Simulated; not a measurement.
# MnHfBe2La, PBE: a self-consistent calculation at fixed positions

Program: an electronic-structure code (development build), plane waves with its own PAW datasets. The cell is a crystal's, with a point defect. It was generated, and needn't be a real material.

## Input

Lengths are in Å, energies in eV and positions fractional. Keys for the starting density, mixing and convergence are left out.

```yaml
crystal:
  lattice:
    - [0.087013, 3.980151, -0.038217]
    - [4.06548, 0.087013, 0.012552]
    - [2.059922, 2.083284, -5.157578]
  atoms:
    - { symbol: Mn, position: [0.73321, 0.234253, 0.499064], spin: 4.5 }
    - { symbol: Hf, position: [0.266148, 0.755891, 0.477094] }
    - { symbol: Be, position: [0.403419, 0.357893, 0.259585] }
    - { symbol: Be, position: [0.604769, 0.632798, 0.761674] }
    - { symbol: La, position: [0.025448, 0.988494, 0.997326] }
kpoints:
  mp_grid: { grid: [5, 5, 4], shift: [0.0, 0.5, 0.0] }
magnetization:
  spin_polarized: true
scf:
  occupations: { method: fermi_dirac, width: 0.0127 }
hamiltonian:
  pseudopotentials: { kind: paw }
  xc: pbe
basis:
  ecutwfc: 420
```

## Result

- Free energy: -26054.0168 eV per cell, -5210.8034 eV per atom (its zero depends on the PAW datasets)
- Energy extrapolated to zero smearing: -26054.0157 eV per cell
- Valence electrons: 56
- k-points at the start of the run: 51
- Spin: collinear
- Total spin moment of the cell: about 2.0 μB

Electrons near each atom are the smooth valence density's integral over a sphere (radii in Å: Mn 1.40, Hf 1.40, Be 1.31, La 1.40). The spheres may overlap, only waves up to 11 Å⁻¹ are summed, and the values aren't ionic charges. The spin moments are the program's own, from other spheres that don't overlap.

| Atom | Electrons | Spin moment, μB |
|---|---|---|
| Mn 1 | 14.61 | 2.18 |
| Hf 2 | 24.31 | -0.10 |
| Be 3 | 2.33 | -0.06 |
| Be 4 | 2.07 | -0.06 |
| La 5 | 8.33 | -0.02 |

Long-wave Fourier components of the smooth valence density, as its integral over the cell times exp(-iG·r), in electrons:

| h k l | d, Å | Re | Im |
|---|---|---|---|
| 0 0 1 | 5.144 | -27.6 | -3.17 |
| 0 1 0 | 3.788 | 6.26 | 8.48 |
| 0 1 1 | 3.770 | 4.94 | -7.43 |
| 1 0 1 | 3.734 | 4.85 | 7.42 |
| 1 0 0 | 3.685 | 0.57 | -8.77 |
| 1 1 1 | 2.905 | -22.1 | -2.58 |
| 1 -1 0 | 2.782 | -22.0 | 0.14 |
| 0 1 -1 | 2.629 | 0.03 | -5.90 |
| 1 0 2 | 2.622 | 5.51 | -6.59 |
| 0 1 2 | 2.612 | 0.77 | 6.12 |
| 1 0 -1 | 2.572 | 8.11 | 5.26 |
| 0 0 2 | 2.572 | 26.4 | 4.72 |
| 1 1 2 | 2.540 | 26.9 | 4.12 |
| 1 1 0 | 2.520 | 26.9 | -0.43 |

This state isn't known to be the ground state.
